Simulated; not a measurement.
# OTl, PBE: a self-consistent calculation at fixed positions

Program: an electronic-structure code (development build), plane waves with its own PAW datasets. The system is an isolated atom, molecule or cluster in a periodic box.

## Input

Lengths are in Å, energies in eV and positions fractional. Keys for the starting density, mixing and convergence are left out.

```yaml
crystal:
  lattice:
    - [9.911645, 0.0, 0.0]
    - [0.0, 8.172029, 0.0]
    - [0.0, 0.0, 10.208799]
  atoms:
    - { symbol: O, position: [0.4397, 0.74384, 0.184678] }
    - { symbol: Tl, position: [0.477558, 0.477573, 0.273317] }
kpoints:
  mp_grid: { grid: [1, 1, 1], shift: [0.0, 0.0, 0.0] }
magnetization:
  spin_polarized: false
scf:
  occupations: { method: fermi_dirac }
  lower_state_search: "off"
hamiltonian:
  pseudopotentials: { kind: paw }
  xc: pbe
basis:
  ecutwfc: 420
```

## Result

- Free energy: -12007.2250 eV per cell, -6003.6125 eV per atom (its zero depends on the PAW datasets)
- Energy extrapolated to zero smearing: -12007.0918 eV per cell
- Valence electrons: 19
- k-points at the start of the run: 1
- Spin: not polarised

Electrons near each atom are the smooth valence density's integral over a sphere (radii in Å: O 0.95, Tl 1.40). The spheres may overlap, only waves up to 11 Å⁻¹ are summed, and the values aren't ionic charges.

| Atom | Electrons |
|---|---|
| O 1 | 5.26 |
| Tl 2 | 11.12 |

Long-wave Fourier components of the smooth valence density, as its integral over the cell times exp(-iG·r), in electrons:

| h k l | d, Å | Re | Im |
|---|---|---|---|
| 0 0 1 | 10.209 | 0.75 | -17.4 |
| 1 0 0 | 9.912 | -17.5 | -3.95 |
| 0 1 0 | 8.172 | -11.5 | 4.46 |
| 1 0 1 | 7.111 | -4.17 | 15.4 |
| 1 0 -1 | 7.111 | 2.99 | -16.7 |
| 0 1 1 | 6.380 | 5.34 | 13.4 |
| 0 1 -1 | 6.380 | -2.37 | -8.09 |
| 1 1 0 | 6.305 | 12.7 | -2.34 |
| 1 -1 0 | 6.305 | 8.75 | 5.47 |
| 1 1 1 | 5.364 | -2.43 | -14.3 |
| 1 1 -1 | 5.364 | 1.38 | 9.25 |
| 1 -1 1 | 5.364 | 2.57 | -6.11 |
| 1 -1 -1 | 5.364 | -7.11 | 10.5 |
| 0 0 2 | 5.104 | -13.4 | -1.15 |

This state isn't known to be the ground state.
